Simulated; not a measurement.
# Bi2O4ILa, r2SCAN: a self-consistent calculation at fixed positions

Program: an electronic-structure code (development build), plane waves with its own PAW datasets. The cell is a known structure type with other elements put in, at an estimated volume, with no exact symmetry. It was generated, and needn't be a real material.

## Input

Lengths are in Å, energies in eV and positions fractional. Keys for the starting density, mixing and convergence are left out.

```yaml
crystal:
  lattice:
    - [3.90508089, 0.03747522, 0.00059103]
    - [0.03747522, 3.85946851, -0.02295495]
    - [0.0014385, -0.05593033, 9.52483977]
  atoms:
    - { symbol: Bi, position: [0.500474, 0.516797, 0.73889] }
    - { symbol: Bi, position: [0.505695, 0.501003, 0.27244] }
    - { symbol: O, position: [0.506455, 0.997892, 0.85213] }
    - { symbol: O, position: [9.9e-05, 0.49663, 0.852234] }
    - { symbol: O, position: [0.483158, 0.003426, 0.133114] }
    - { symbol: O, position: [0.988192, 0.500145, 0.143129] }
    - { symbol: I, position: [0.003314, 0.999714, 0.503363] }
    - { symbol: La, position: [0.994853, 0.004708, 0.005397] }
kpoints:
  mp_grid: { grid: [5, 5, 2], shift: [0.0, 0.5, 0.0] }
magnetization:
  spin_polarized: false
scf:
  occupations: { method: fermi_dirac }
  lower_state_search: "off"
hamiltonian:
  pseudopotentials: { kind: paw }
  xc: r2scan
basis:
  ecutwfc: 500
```

## Result

- Free energy: -40893.9792 eV per cell, -5111.7474 eV per atom (its zero depends on the PAW datasets)
- Energy extrapolated to zero smearing: -40893.9792 eV per cell
- Valence electrons: 82
- k-points at the start of the run: 26
- Spin: not polarised

Electrons near each atom are the smooth valence density's integral over a sphere (radii in Å: Bi 1.40, O 0.95, I 1.40, La 1.40). The spheres may overlap, only waves up to 11 Å⁻¹ are summed, and the values aren't ionic charges.

| Atom | Electrons |
|---|---|
| Bi 1 | 12.77 |
| Bi 2 | 12.61 |
| O 3 | 5.76 |
| O 4 | 5.75 |
| O 5 | 5.74 |
| O 6 | 5.74 |
| I 7 | 15.16 |
| La 8 | 8.48 |

Long-wave Fourier components of the smooth valence density, as the integral over the cell of the density times exp(-iG·r), in electrons:

| h k l | d, Å | Re | Im |
|---|---|---|---|
| 0 0 1 | 9.524 | 5.51 | 0.60 |
| 0 0 2 | 4.762 | -5.89 | 0.20 |
| 1 0 0 | 3.905 | -1.33 | 0.35 |
| 0 1 0 | 3.859 | -1.31 | 0.78 |
| 1 0 1 | 3.613 | -4.38 | 0.12 |
| 1 0 -1 | 3.612 | -4.46 | 0.63 |
| 0 1 -1 | 3.591 | -3.02 | -0.58 |
| 0 1 1 | 3.562 | -4.89 | -0.11 |
| 0 0 3 | 3.175 | -17.9 | -1.91 |
| 1 0 2 | 3.020 | 28.8 | -2.09 |
| 1 0 -2 | 3.019 | 29.5 | 1.23 |
| 0 1 -2 | 3.015 | 30.2 | 0.92 |
| 0 1 2 | 2.981 | 29.9 | -2.75 |
| 1 1 0 | 2.772 | 10.0 | -1.89 |

This state isn't known to be the ground state.
